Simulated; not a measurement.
# Nb6Ge2, PBE: a self-consistent calculation at fixed positions

Program: an electronic-structure code (development build), plane waves with its own PAW datasets. The cell is a known structure type with other elements put in, at an estimated volume. It was generated, and needn't be a real material.

## Input

Lengths are in Å, energies in eV and positions fractional. Keys for the starting density, mixing and convergence are left out.

```yaml
crystal:
  lattice:
    - [5.14611, 0.0, 0.0]
    - [0.0, 5.14611, 0.0]
    - [0.0, 0.0, 5.14611]
  atoms:
    - { symbol: Nb, position: [0.25, 0.0, 0.5] }
    - { symbol: Nb, position: [0.5, 0.75, 0.0] }
    - { symbol: Nb, position: [0.75, 0.0, 0.5] }
    - { symbol: Nb, position: [0.5, 0.25, 0.0] }
    - { symbol: Nb, position: [0.0, 0.5, 0.75] }
    - { symbol: Nb, position: [0.0, 0.5, 0.25] }
    - { symbol: Ge, position: [0.0, 0.0, 0.0] }
    - { symbol: Ge, position: [0.5, 0.5, 0.5] }
kpoints:
  mp_grid: { grid: [4, 4, 4], shift: [0.0, 0.0, 0.0] }
magnetization:
  spin_polarized: false
scf:
  occupations: { method: fermi_dirac }
  lower_state_search: "off"
hamiltonian:
  pseudopotentials: { kind: paw }
  xc: pbe
basis:
  ecutwfc: 420
```

## Result

- Free energy: -35906.2161 eV per cell, -4488.2770 eV per atom (its zero depends on the PAW datasets)
- Energy extrapolated to zero smearing: -35906.0692 eV per cell
- Valence electrons: 106
- k-points at the start of the run: 10
- Spin: not polarised

Electrons near each atom are the smooth valence density's integral over a sphere (radii in Å: Nb 1.40, Ge 1.40). The spheres may overlap, only waves up to 11 Å⁻¹ are summed, and the values aren't ionic charges.

| Atom | Electrons |
|---|---|
| Nb 1 | 11.52 |
| Nb 2 | 11.52 |
| Nb 3 | 11.52 |
| Nb 4 | 11.52 |
| Nb 5 | 11.52 |
| Nb 6 | 11.52 |
| Ge 7 | 13.18 |
| Ge 8 | 13.18 |

Long-wave Fourier components of the smooth valence density, as its integral over the cell times exp(-iG·r), in electrons:

| h k l | d, Å | Re | Im |
|---|---|---|---|
| 0 1 1 | 3.639 | 4.90 | 0.00 |
| 0 1 -1 | 3.639 | 4.90 | 0.00 |
| 1 0 1 | 3.639 | 4.90 | 0.00 |
| 1 0 -1 | 3.639 | 4.90 | 0.00 |
| 1 1 0 | 3.639 | 4.90 | 0.00 |
| 1 -1 0 | 3.639 | 4.90 | 0.00 |
| 0 0 2 | 2.573 | 28.8 | 0.00 |
| 0 2 0 | 2.573 | 28.8 | 0.00 |
| 2 0 0 | 2.573 | 28.8 | 0.00 |
| 0 1 2 | 2.301 | 18.8 | 0.00 |
| 0 1 -2 | 2.301 | 18.8 | 0.00 |
| 0 2 1 | 2.301 | -18.8 | 0.00 |
| 0 2 -1 | 2.301 | -18.8 | 0.00 |
| 1 0 2 | 2.301 | -18.8 | 0.00 |

This state isn't known to be the ground state.
